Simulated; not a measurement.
# Yb2Au4, r2SCAN +U: a self-consistent calculation at fixed positions

Program: an electronic-structure code (development build), plane waves with its own PAW datasets. The cell is a known structure type with other elements put in, at an estimated volume. It was generated, and needn't be a real material.

## Input

Lengths are in Å, energies in eV and positions fractional. Keys for the starting density, mixing and convergence are left out.

```yaml
crystal:
  lattice:
    - [0.0, 3.9651682, 3.9651682]
    - [3.9651682, 0.0, 3.9651682]
    - [3.9651682, 3.9651682, 0.0]
  atoms:
    - { symbol: Yb, position: [0.0, 0.0, 0.0] }
    - { symbol: Yb, position: [0.25, 0.25, 0.25] }
    - { symbol: Au, position: [0.625, 0.625, 0.625] }
    - { symbol: Au, position: [0.125, 0.625, 0.625] }
    - { symbol: Au, position: [0.625, 0.625, 0.125] }
    - { symbol: Au, position: [0.625, 0.125, 0.625] }
kpoints:
  mp_grid: { grid: [4, 4, 4], shift: [0.0, 0.0, 0.0] }
magnetization:
  spin_polarized: false
scf:
  occupations: { method: tetrahedron }
hamiltonian:
  pseudopotentials: { kind: paw }
  xc: r2scan
  hubbard:
    projectors: all-electron-ortho-atomic
    sites: [{ species: Yb, l: f, u_eff: 7.23 }]
basis:
  ecutwfc: 500
```

## Result

- Free energy: -80268.6759 eV per cell, -13378.1126 eV per atom (its zero depends on the PAW datasets)
- Valence electrons: 124
- k-points at the start of the run: 8
- Spin: not polarised

Electrons near each atom are the smooth valence density's integral over a sphere (radii in Å: Yb 1.40, Au 1.40). The spheres may overlap, only waves up to 11 Å⁻¹ are summed, and the values aren't ionic charges.

| Atom | Electrons |
|---|---|
| Yb 1 | 22.11 |
| Yb 2 | 22.11 |
| Au 3 | 17.95 |
| Au 4 | 17.95 |
| Au 5 | 17.95 |
| Au 6 | 17.95 |

Eigenvalues of the Hubbard occupation matrices (for one spin):

- Yb 1 4f: 1.00 1.00 1.00 1.00 1.00 1.00 1.00
- Yb 2 4f: 1.00 1.00 1.00 1.00 1.00 1.00 1.00

Long-wave Fourier components of the smooth valence density, as the integral over the cell of the density times exp(-iG·r), in electrons:

| h k l | d, Å | Re | Im |
|---|---|---|---|
| 0 0 1 | 4.579 | -1.73 | 1.73 |
| 0 1 0 | 4.579 | -1.73 | 1.73 |
| 1 0 0 | 4.579 | -1.73 | 1.73 |
| 1 1 1 | 4.579 | -1.73 | -1.73 |
| 0 1 -1 | 2.804 | 31.7 | 0.00 |
| 1 0 -1 | 2.804 | 31.7 | 0.00 |
| 1 1 2 | 2.804 | 31.7 | 0.00 |
| 1 2 1 | 2.804 | 31.7 | 0.00 |
| 1 -1 0 | 2.804 | 31.7 | 0.00 |
| 2 1 1 | 2.804 | 31.7 | 0.00 |
| 0 1 2 | 2.391 | 27.2 | 27.2 |
| 0 2 1 | 2.391 | 27.2 | 27.2 |
| 1 0 2 | 2.391 | 27.2 | 27.2 |
| 1 1 -1 | 2.391 | 27.2 | -27.2 |

This state isn't known to be the ground state.
